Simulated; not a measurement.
# S4As3Ta, r2SCAN with spin-orbit coupling: a self-consistent calculation at fixed positions

Program: an electronic-structure code (development build), plane waves with its own PAW datasets. The cell is a known structure type with other elements put in, at an estimated volume. It was generated, and needn't be a real material.

## Input

Lengths are in Å, energies in eV and positions fractional. Keys for the starting density, mixing and convergence are left out.

```yaml
crystal:
  lattice:
    - [-3.69039, 3.69039, 3.69039]
    - [3.69039, -3.69039, 3.69039]
    - [3.69039, 3.69039, -3.69039]
  atoms:
    - { symbol: S, position: [0.36, 0.36, 0.36] }
    - { symbol: S, position: [0.64, 0.0, 0.0] }
    - { symbol: S, position: [0.0, 0.0, 0.64] }
    - { symbol: S, position: [0.0, 0.64, 0.0] }
    - { symbol: As, position: [0.0, 0.5, 0.5] }
    - { symbol: As, position: [0.5, 0.0, 0.5] }
    - { symbol: As, position: [0.5, 0.5, 0.0] }
    - { symbol: Ta, position: [0.0, 0.0, 0.0] }
kpoints:
  mp_grid: { grid: [4, 4, 4], shift: [0.5, 0.5, 0.5] }
magnetization:
  noncollinear: true
  spin_orbit: true
scf:
  occupations: { method: fermi_dirac, width: 0.0287 }
hamiltonian:
  pseudopotentials: { kind: paw_fr }
  xc: r2scan
basis:
  ecutwfc: 500
```

## Result

- Free energy: -28124.3146 eV per cell, -3515.5393 eV per atom (its zero depends on the PAW datasets)
- Energy extrapolated to zero smearing: -28124.3067 eV per cell
- Valence electrons: 82
- k-points at the start of the run: 6
- Spin: spinor wavefunctions, with every site's spin moment under 0.01 μB

Electrons near each atom are the smooth valence density's integral over a sphere (radii in Å: S 1.32, As 1.40, Ta 1.40). The spheres may overlap, only waves up to 11 Å⁻¹ are summed, and the values aren't ionic charges.

| Atom | Electrons |
|---|---|
| S 1 | 5.25 |
| S 2 | 5.25 |
| S 3 | 5.25 |
| S 4 | 5.25 |
| As 5 | 13.42 |
| As 6 | 13.42 |
| As 7 | 13.42 |
| Ta 8 | 11.40 |

Long-wave Fourier components of the smooth valence density, as its integral over the cell times exp(-iG·r), in electrons:

| h k l | d, Å | Re | Im |
|---|---|---|---|
| 0 0 1 | 5.219 | 0.45 | 0.00 |
| 0 1 0 | 5.219 | 0.45 | 0.00 |
| 0 1 -1 | 5.219 | 0.45 | 0.00 |
| 1 0 0 | 5.219 | 0.45 | 0.00 |
| 1 0 -1 | 5.219 | 0.45 | 0.00 |
| 1 -1 0 | 5.219 | 0.45 | 0.00 |
| 1 1 -1 | 3.690 | 32.7 | 0.00 |
| 1 -1 1 | 3.690 | 32.7 | 0.00 |
| 1 -1 -1 | 3.690 | 32.7 | 0.00 |
| 0 1 1 | 3.013 | -4.51 | 6.65 |
| 0 1 -2 | 3.013 | -4.51 | 6.65 |
| 0 2 -1 | 3.013 | -4.51 | -6.65 |
| 1 0 1 | 3.013 | -4.51 | 6.65 |
| 1 0 -2 | 3.013 | -4.51 | 6.65 |

A later search on this cell and these settings reached a state 2.6 meV per atom lower, so the state above isn't the ground state.
